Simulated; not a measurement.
# MgCNi3, PBE: a self-consistent calculation at fixed positions

Program: an electronic-structure code (development build), plane waves with its own PAW datasets. The cell is disordered. It was generated, and needn't be a real material.

## Input

Lengths are in Å, energies in eV and positions fractional. Keys for the starting density, mixing and convergence are left out.

```yaml
crystal:
  lattice:
    - [3.662286, -0.127017, 0.692128]
    - [-0.388849, 4.473774, 0.289286]
    - [0.144148, -0.737823, 3.456649]
  atoms:
    - { symbol: Mg, position: [0.425215, 0.54632, 0.493926] }
    - { symbol: C, position: [0.356815, 0.046555, 0.361915] }
    - { symbol: Ni, position: [0.616024, 0.031595, 0.793528] }
    - { symbol: Ni, position: [0.021997, 0.733802, 0.104652] }
    - { symbol: Ni, position: [0.942294, 0.243537, 0.247008] }
kpoints:
  mp_grid: { grid: [5, 4, 5], shift: [0.5, 0.5, 0.5] }
magnetization:
  spin_polarized: false
scf:
  occupations: { method: fermi_dirac }
  lower_state_search: "off"
hamiltonian:
  pseudopotentials: { kind: paw }
  xc: pbe
basis:
  ecutwfc: 420
```

## Result

- Free energy: -19691.4506 eV per cell, -3938.2901 eV per atom (its zero depends on the PAW datasets)
- Energy extrapolated to zero smearing: -19691.3983 eV per cell
- Valence electrons: 68
- k-points at the start of the run: 50
- Spin: not polarised

Electrons near each atom are the smooth valence density's integral over a sphere (radii in Å: Mg 1.40, C 1.06, Ni 1.38). The spheres may overlap, only waves up to 11 Å⁻¹ are summed, and the values aren't ionic charges.

| Atom | Electrons |
|---|---|
| Mg 1 | 9.55 |
| C 2 | 3.71 |
| Ni 3 | 18.07 |
| Ni 4 | 17.91 |
| Ni 5 | 18.15 |

Long-wave Fourier components of the smooth valence density, as its integral over the cell times exp(-iG·r), in electrons:

| h k l | d, Å | Re | Im |
|---|---|---|---|
| 0 1 0 | 4.438 | 9.39 | -1.66 |
| 1 0 0 | 3.620 | 8.83 | 7.33 |
| 0 0 1 | 3.416 | 6.30 | -11.6 |
| 1 -1 0 | 2.915 | -14.8 | 9.23 |
| 0 1 -1 | 2.891 | 10.9 | -3.64 |
| 1 0 1 | 2.806 | 8.61 | -23.3 |
| 1 1 0 | 2.707 | 2.78 | 11.4 |
| 1 -1 1 | 2.569 | -12.5 | -15.3 |
| 0 1 1 | 2.554 | 4.63 | 18.4 |
| 1 0 -1 | 2.253 | 18.2 | 29.4 |
| 0 2 0 | 2.219 | -5.71 | -11.7 |
| 1 1 1 | 2.213 | -19.3 | 0.11 |
| 1 1 -1 | 2.040 | 5.53 | 20.0 |
| 0 2 -1 | 1.980 | -12.1 | -24.1 |

This state isn't known to be the ground state.
